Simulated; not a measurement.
# CoO3Bi, PBE: a self-consistent calculation at fixed positions

Program: an electronic-structure code (development build), plane waves with its own PAW datasets. The cell is a known structure type with other elements put in, at an estimated volume. It was generated, and needn't be a real material.

## Input

Lengths are in Å, energies in eV and positions fractional. Keys for the starting density, mixing and convergence are left out.

```yaml
crystal:
  lattice:
    - [3.91513215, 0.0, 0.0]
    - [0.0, 3.91513215, 0.0]
    - [0.0, 0.0, 3.91513215]
  atoms:
    - { symbol: Co, position: [0.0, 0.0, 0.0], spin: 4.0 }
    - { symbol: O, position: [0.5, 0.0, 0.0] }
    - { symbol: O, position: [0.0, 0.5, 0.0] }
    - { symbol: O, position: [0.0, 0.0, 0.5] }
    - { symbol: Bi, position: [0.5, 0.5, 0.5] }
kpoints:
  mp_grid: { grid: [5, 5, 5], shift: [0.0, 0.0, 0.0] }
magnetization:
  spin_polarized: true
scf:
  occupations: { method: gaussian, width: 0.0465 }
hamiltonian:
  pseudopotentials: { kind: paw }
  xc: pbe
basis:
  ecutwfc: 420
```

## Result

- Free energy: -19221.8211 eV per cell, -3844.3642 eV per atom (its zero depends on the PAW datasets)
- Energy extrapolated to zero smearing: -19221.8185 eV per cell
- Valence electrons: 50
- k-points at the start of the run: 10
- Spin: collinear
- Total spin moment of the cell: about 1.1 μB

Electrons near each atom are the smooth valence density's integral over a sphere (radii in Å: Co 1.39, O 0.95, Bi 1.40). The spheres may overlap, only waves up to 11 Å⁻¹ are summed, and the values aren't ionic charges. The spin moments are the program's own, from other spheres that don't overlap.

| Atom | Electrons | Spin moment, μB |
|---|---|---|
| Co 1 | 17.40 | 0.99 |
| O 2 | 5.59 | 0.01 |
| O 3 | 5.59 | 0.01 |
| O 4 | 5.59 | 0.01 |
| Bi 5 | 12.34 | 0.00 |

Long-wave Fourier components of the smooth valence density, as the integral over the cell of the density times exp(-iG·r), in electrons:

| h k l | d, Å | Re | Im |
|---|---|---|---|
| 0 0 1 | 3.915 | 9.19 | 0.00 |
| 0 1 0 | 3.915 | 9.19 | 0.00 |
| 1 0 0 | 3.915 | 9.19 | 0.00 |
| 0 1 1 | 2.768 | 14.8 | 0.00 |
| 0 1 -1 | 2.768 | 14.8 | 0.00 |
| 1 0 1 | 2.768 | 14.8 | 0.00 |
| 1 0 -1 | 2.768 | 14.8 | 0.00 |
| 1 1 0 | 2.768 | 14.8 | 0.00 |
| 1 -1 0 | 2.768 | 14.8 | 0.00 |
| 1 1 1 | 2.260 | -5.42 | 0.00 |
| 1 1 -1 | 2.260 | -5.42 | 0.00 |
| 1 -1 1 | 2.260 | -5.42 | 0.00 |
| 1 -1 -1 | 2.260 | -5.42 | 0.00 |
| 0 0 2 | 1.958 | 22.3 | 0.00 |

This state isn't known to be the ground state.
